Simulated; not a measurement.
# IrLiYb2, PBE: a self-consistent calculation at fixed positions

Program: an electronic-structure code (development build), plane waves with its own PAW datasets. The cell is a known structure type with other elements put in, then strained and with its atoms displaced. It was generated, and needn't be a real material.

## Input

Lengths are in Å, energies in eV and positions fractional. Keys for the starting density, mixing and convergence are left out.

```yaml
crystal:
  lattice:
    - [-0.011761, 3.21789, 3.207501]
    - [3.215392, -0.006693, 3.202433]
    - [3.205537, 3.202966, 0.003163]
  atoms:
    - { symbol: Ir, position: [0.014365, 0.045615, 0.938169] }
    - { symbol: Li, position: [0.516729, 0.469595, 0.480091] }
    - { symbol: Yb, position: [0.261371, 0.27761, 0.245442] }
    - { symbol: Yb, position: [0.731927, 0.795735, 0.743783] }
kpoints:
  mp_grid: { grid: [5, 5, 5], shift: [0.5, 0.0, 0.0] }
magnetization:
  spin_polarized: false
scf:
  occupations: { method: fermi_dirac }
  lower_state_search: "off"
hamiltonian:
  pseudopotentials: { kind: paw }
  xc: pbe
basis:
  ecutwfc: 420
```

## Result

- Free energy: -39730.3014 eV per cell, -9932.5754 eV per atom (its zero depends on the PAW datasets)
- Energy extrapolated to zero smearing: -39730.2004 eV per cell
- Valence electrons: 68
- k-points at the start of the run: 63
- Spin: not polarised

Electrons near each atom are the smooth valence density's integral over a sphere (radii in Å: Ir 1.40, Li 1.40, Yb 1.40). The spheres may overlap, only waves up to 11 Å⁻¹ are summed, and the values aren't ionic charges.

| Atom | Electrons |
|---|---|
| Ir 1 | 16.27 |
| Li 2 | 3.16 |
| Yb 3 | 22.48 |
| Yb 4 | 22.47 |

Long-wave Fourier components of the smooth valence density, as its integral over the cell times exp(-iG·r), in electrons:

| h k l | d, Å | Re | Im |
|---|---|---|---|
| 1 0 0 | 3.720 | 6.43 | -0.94 |
| 0 1 0 | 3.712 | 11.4 | -4.28 |
| 1 1 1 | 3.702 | 11.4 | -0.56 |
| 0 0 1 | 3.697 | 8.75 | 4.28 |
| 0 1 1 | 3.216 | -21.0 | 8.39 |
| 1 0 1 | 3.214 | -21.9 | 1.32 |
| 1 1 0 | 3.203 | -21.6 | 3.33 |
| 1 -1 0 | 2.281 | 34.2 | 7.54 |
| 2 1 1 | 2.272 | 34.8 | -4.48 |
| 1 0 -1 | 2.270 | 34.4 | -3.94 |
| 1 2 1 | 2.269 | 32.8 | -11.9 |
| 0 1 -1 | 2.266 | 32.8 | -11.3 |
| 1 1 2 | 2.266 | 34.4 | -0.53 |
| 1 -1 -1 | 1.943 | 7.11 | 0.26 |

This state isn't known to be the ground state.
